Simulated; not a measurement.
# VRh2Sn, a composed functional: a self-consistent calculation at fixed positions

Program: an electronic-structure code (development build), plane waves with its own PAW datasets. The cell is strained, with displaced atoms. It was generated, and needn't be a real material.

## Input

Lengths are in Å, energies in eV and positions fractional. Keys for the starting density, mixing and convergence are left out.

```yaml
crystal:
  lattice:
    - [0.000334, 3.115304, 3.115392]
    - [3.113985, 0.000424, 3.115302]
    - [3.114761, 3.11599, -0.000352]
  atoms:
    - { symbol: V, position: [0.463429, 0.513189, 0.548754] }
    - { symbol: Rh, position: [0.2513, 0.232336, 0.241823] }
    - { symbol: Rh, position: [0.766986, 0.761577, 0.745311] }
    - { symbol: Sn, position: [0.998066, 0.004491, 0.967145] }
kpoints:
  mp_grid: { grid: [3, 3, 3], shift: [0, 0, 0] }
magnetization:
  spin_polarized: false
scf:
  occupations: { method: fermi_dirac }
hamiltonian:
  pseudopotentials: { kind: paw }
  xc: { preset: r2scan0, exx: 0.187 }
basis:
  ecutwfc: 500
```

## Result

The hybrid ran on the mesh above. Its free energy and density were then corrected to a 5×5×5 mesh, by adding the change that an r2SCAN run showed between the two meshes.

- Free energy: -21783.1935 eV per cell, -5445.7984 eV per atom (its zero depends on the PAW datasets)
- Valence electrons: 61
- k-points at the start of the run: 14
- Spin: not polarised

Electrons near each atom are the smooth valence density's integral over a sphere (radii in Å: V 1.40, Rh 1.40, Sn 1.40). The spheres may overlap, only waves up to 11 Å⁻¹ are summed, and the values aren't ionic charges.

| Atom | Electrons |
|---|---|
| V 1 | 12.19 |
| Rh 2 | 16.55 |
| Rh 3 | 16.55 |
| Sn 4 | 12.59 |

Long-wave Fourier components of the smooth valence density, as its integral over the cell times exp(-iG·r), in electrons:

| h k l | d, Å | Re | Im |
|---|---|---|---|
| 0 0 1 | 3.598 | 0.57 | 4.75 |
| 1 1 1 | 3.597 | -3.75 | 3.25 |
| 1 0 0 | 3.597 | 1.52 | -2.09 |
| 0 1 0 | 3.596 | 2.37 | 0.55 |
| 1 1 0 | 3.115 | -5.19 | 1.98 |
| 1 0 1 | 3.115 | -5.52 | 1.56 |
| 0 1 1 | 3.114 | -5.98 | -3.10 |
| 0 1 -1 | 2.203 | 27.1 | -0.30 |
| 1 1 2 | 2.203 | 26.1 | 0.10 |
| 2 1 1 | 2.203 | 27.0 | 0.77 |
| 1 0 -1 | 2.203 | 26.4 | 0.56 |
| 1 2 1 | 2.202 | 26.7 | -0.24 |
| 1 -1 0 | 2.202 | 27.1 | 0.99 |
| 1 0 2 | 1.879 | -1.36 | 3.95 |

This state isn't known to be the ground state.
